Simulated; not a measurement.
# OH, a composed functional: a self-consistent calculation at fixed positions

Program: an electronic-structure code (development build), plane waves with its own PAW datasets. The system is an isolated atom, molecule or cluster in a periodic box.

## Input

Lengths are in Å, energies in eV and positions fractional. Keys for the starting density, mixing and convergence are left out.

```yaml
crystal:
  lattice:
    - [8.657677, 0.0, 0.0]
    - [0.0, 8.202152, 0.0]
    - [0.0, 0.0, 9.082307]
  atoms:
    - { symbol: O, position: [0.478702315, 0.502789915, 0.552128669], spin: 1.0 }
    - { symbol: H, position: [0.521297685, 0.497210085, 0.447871331] }
kpoints:
  mp_grid: { grid: [1, 1, 1], shift: [0, 0, 0] }
magnetization:
  spin_polarized: true
scf:
  occupations: { method: fermi_dirac, width: 0.0964 }
hamiltonian:
  pseudopotentials: { kind: paw }
  xc: { preset: r2scan0, exx: 0.264 }
basis:
  ecutwfc: 500
```

## Result

- Free energy: -581.1533 eV per cell, -290.5767 eV per atom (its zero depends on the PAW datasets)
- Valence electrons: 7
- k-points at the start of the run: 1
- Spin: collinear
- Total spin moment of the cell: about 1.0 μB

Electrons near each atom are the smooth valence density's integral over a sphere (radii in Å: O 0.95, H 0.66). The spheres may overlap, only waves up to 11 Å⁻¹ are summed, and the values aren't ionic charges. The spin moments are the program's own, from other spheres that don't overlap.

| Atom | Electrons | Spin moment, μB |
|---|---|---|
| O 1 | 5.48 | 0.36 |
| H 2 | 0.93 | -0.01 |

Long-wave Fourier components of the smooth valence density, as its integral over the cell times exp(-iG·r), in electrons:

| h k l | d, Å | Re | Im |
|---|---|---|---|
| 0 0 1 | 9.082 | -6.36 | 1.75 |
| 1 0 0 | 8.658 | -6.59 | -0.72 |
| 0 1 0 | 8.202 | -6.67 | 0.10 |
| 1 0 1 | 6.267 | 6.24 | -0.99 |
| 1 0 -1 | 6.267 | 5.74 | 2.31 |
| 0 1 1 | 6.087 | 6.04 | -1.76 |
| 0 1 -1 | 6.087 | 6.09 | 1.59 |
| 1 1 0 | 5.954 | 6.33 | 0.60 |
| 1 -1 0 | 5.954 | 6.25 | 0.78 |
| 1 1 1 | 4.980 | -5.97 | 1.04 |
| 1 1 -1 | 4.980 | -5.55 | -2.14 |
| 1 -1 1 | 4.980 | -5.95 | 0.86 |
| 1 -1 -1 | 4.980 | -5.42 | -2.28 |
| 0 0 2 | 4.541 | 4.72 | -2.92 |

This state isn't known to be the ground state.
